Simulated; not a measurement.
# F6Cr2K2, a composed functional: a self-consistent calculation at fixed positions

Program: an electronic-structure code (development build), plane waves with its own PAW datasets. The cell is a slab in vacuum. It was generated, and needn't be a real material.

## Input

Lengths are in Å, energies in eV and positions fractional. Keys for the starting density, mixing and convergence are left out.

```yaml
crystal:
  lattice:
    - [5.841817, 0.0, 0.0]
    - [-0.196998, -5.896802, 0.0]
    - [0.0, 0.0, 19.58299935]
  atoms:
    - { symbol: F, position: [0.173875, 0.382773, 0.5509447] }
    - { symbol: F, position: [0.655362, 0.871359, 0.55903253] }
    - { symbol: Cr, position: [0.924826, 0.130204, 0.56595004], spin: 3.0 }
    - { symbol: Cr, position: [0.386192, 0.65328, 0.54502447], spin: 3.0 }
    - { symbol: K, position: [0.389554, 0.130329, 0.44794202] }
    - { symbol: K, position: [0.890521, 0.604717, 0.44547375] }
    - { symbol: F, position: [0.406749, 0.591736, 0.43404996] }
    - { symbol: F, position: [0.149386, 0.869335, 0.54902853] }
    - { symbol: F, position: [0.845263, 0.146848, 0.44735298] }
    - { symbol: F, position: [0.638502, 0.435041, 0.54339213] }
kpoints:
  mp_grid: { grid: [3, 3, 1], shift: [0.5, 0.5, 0.0] }
magnetization:
  spin_polarized: true
scf:
  occupations: { method: gaussian, width: 0.0276 }
hamiltonian:
  pseudopotentials: { kind: paw }
  xc: { exchange: r2scan, correlation: pbesol }
efield:
  axis: 3
  dipole_correction: true
  amplitude: -0.053
basis:
  ecutwfc: 500
```

## Result

- Free energy: -14740.9035 eV per cell, -1474.0903 eV per atom (its zero depends on the PAW datasets)
- Energy extrapolated to zero smearing: -14740.9035 eV per cell
- Valence electrons: 88
- k-points at the start of the run: 5
- Spin: collinear
- Total spin moment of the cell: about 8.0 μB

Electrons near each atom are the smooth valence density's integral over a sphere (radii in Å: F 0.96, Cr 1.40, K 1.40). The spheres may overlap, only waves up to 11 Å⁻¹ are summed, and the values aren't ionic charges. The spin moments are the program's own, from other spheres that don't overlap.

| Atom | Electrons | Spin moment, μB |
|---|---|---|
| F 1 | 6.77 | 0.01 |
| F 2 | 6.75 | 0.01 |
| Cr 3 | 12.76 | 3.29 |
| Cr 4 | 13.43 | 2.95 |
| K 5 | 7.82 | 0.00 |
| K 6 | 7.82 | 0.00 |
| F 7 | 6.72 | 0.03 |
| F 8 | 6.79 | 0.02 |
| F 9 | 6.71 | 0.03 |
| F 10 | 6.75 | 0.00 |

Long-wave Fourier components of the smooth valence density, as its integral over the cell times exp(-iG·r), in electrons:

| h k l | d, Å | Re | Im |
|---|---|---|---|
| 0 0 1 | 19.583 | -82.1 | 7.27 |
| 0 0 2 | 9.791 | 65.7 | -13.5 |
| 0 0 3 | 6.528 | -42.1 | 17.9 |
| 0 1 0 | 5.897 | -3.05 | 1.12 |
| 1 0 0 | 5.839 | -1.31 | -1.19 |
| 0 1 1 | 5.646 | 2.30 | 1.29 |
| 0 1 -1 | 5.646 | 4.00 | -3.72 |
| 1 0 1 | 5.595 | 2.00 | 3.66 |
| 1 0 -1 | 5.595 | 1.03 | -0.98 |
| 0 1 2 | 5.051 | -1.51 | -2.66 |
| 0 1 -2 | 5.051 | -5.31 | 5.59 |
| 1 0 2 | 5.015 | -3.25 | -5.61 |
| 1 0 -2 | 5.015 | -0.83 | 2.13 |
| 0 0 4 | 4.896 | 15.8 | -20.1 |

This state isn't known to be the ground state.
